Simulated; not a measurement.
# PdAs2K4, PBEsol: a self-consistent calculation at fixed positions

Program: an electronic-structure code (development build), plane waves with its own PAW datasets. The cell is a known structure type with other elements put in, at an estimated volume. It was generated, and needn't be a real material.

## Input

Lengths are in Å, energies in eV and positions fractional. Keys for the starting density, mixing and convergence are left out.

```yaml
crystal:
  lattice:
    - [2.80494794, 4.85830808, 0.0]
    - [-2.80494794, 4.85830808, 0.0]
    - [-2.80494794, 1.61943272, 8.98673668]
  atoms:
    - { symbol: Pd, position: [0.0, 0.0, 0.0] }
    - { symbol: As, position: [0.08893, 0.82214, 0.26679] }
    - { symbol: As, position: [0.91107, 0.17786, 0.73321] }
    - { symbol: K, position: [0.3879, 0.2242, 0.1637] }
    - { symbol: K, position: [0.6121, 0.7758, 0.8363] }
    - { symbol: K, position: [0.20832, 0.58336, 0.62496] }
    - { symbol: K, position: [0.79168, 0.41664, 0.37504] }
kpoints:
  mp_grid: { grid: [4, 4, 2], shift: [0.0, 0.0, 0.5] }
magnetization:
  spin_polarized: false
scf:
  occupations: { method: fermi_dirac }
  lower_state_search: "off"
hamiltonian:
  pseudopotentials: { kind: paw }
  xc: pbesol
basis:
  ecutwfc: 420
```

## Result

- Free energy: -22598.7932 eV per cell, -3228.3990 eV per atom (its zero depends on the PAW datasets)
- Energy extrapolated to zero smearing: -22598.6962 eV per cell
- Valence electrons: 84
- k-points at the start of the run: 10
- Spin: not polarised

Electrons near each atom are the smooth valence density's integral over a sphere (radii in Å: Pd 1.40, As 1.40, K 1.40). The spheres may overlap, only waves up to 11 Å⁻¹ are summed, and the values aren't ionic charges.

| Atom | Electrons |
|---|---|
| Pd 1 | 17.25 |
| As 2 | 14.01 |
| As 3 | 14.01 |
| K 4 | 7.84 |
| K 5 | 7.84 |
| K 6 | 7.85 |
| K 7 | 7.85 |

Long-wave Fourier components of the smooth valence density, as its integral over the cell times exp(-iG·r), in electrons:

| h k l | d, Å | Re | Im |
|---|---|---|---|
| 0 0 1 | 8.987 | 11.0 | 0.00 |
| 0 1 1 | 4.781 | 29.9 | 0.00 |
| 1 0 0 | 4.781 | 29.9 | 0.00 |
| 1 1 0 | 4.781 | 29.9 | 0.00 |
| 0 1 0 | 4.571 | 16.4 | 0.00 |
| 1 0 -1 | 4.571 | 16.4 | 0.00 |
| 1 1 1 | 4.571 | 16.4 | 0.00 |
| 0 0 2 | 4.493 | -15.8 | 0.00 |
| 0 1 2 | 3.941 | -6.29 | 0.00 |
| 1 0 1 | 3.941 | -6.28 | 0.00 |
| 1 1 -1 | 3.941 | -6.28 | 0.00 |
| 0 1 -1 | 3.609 | 14.1 | 0.00 |
| 1 0 -2 | 3.609 | 14.1 | 0.00 |
| 1 1 2 | 3.609 | 14.1 | 0.00 |

This state isn't known to be the ground state.
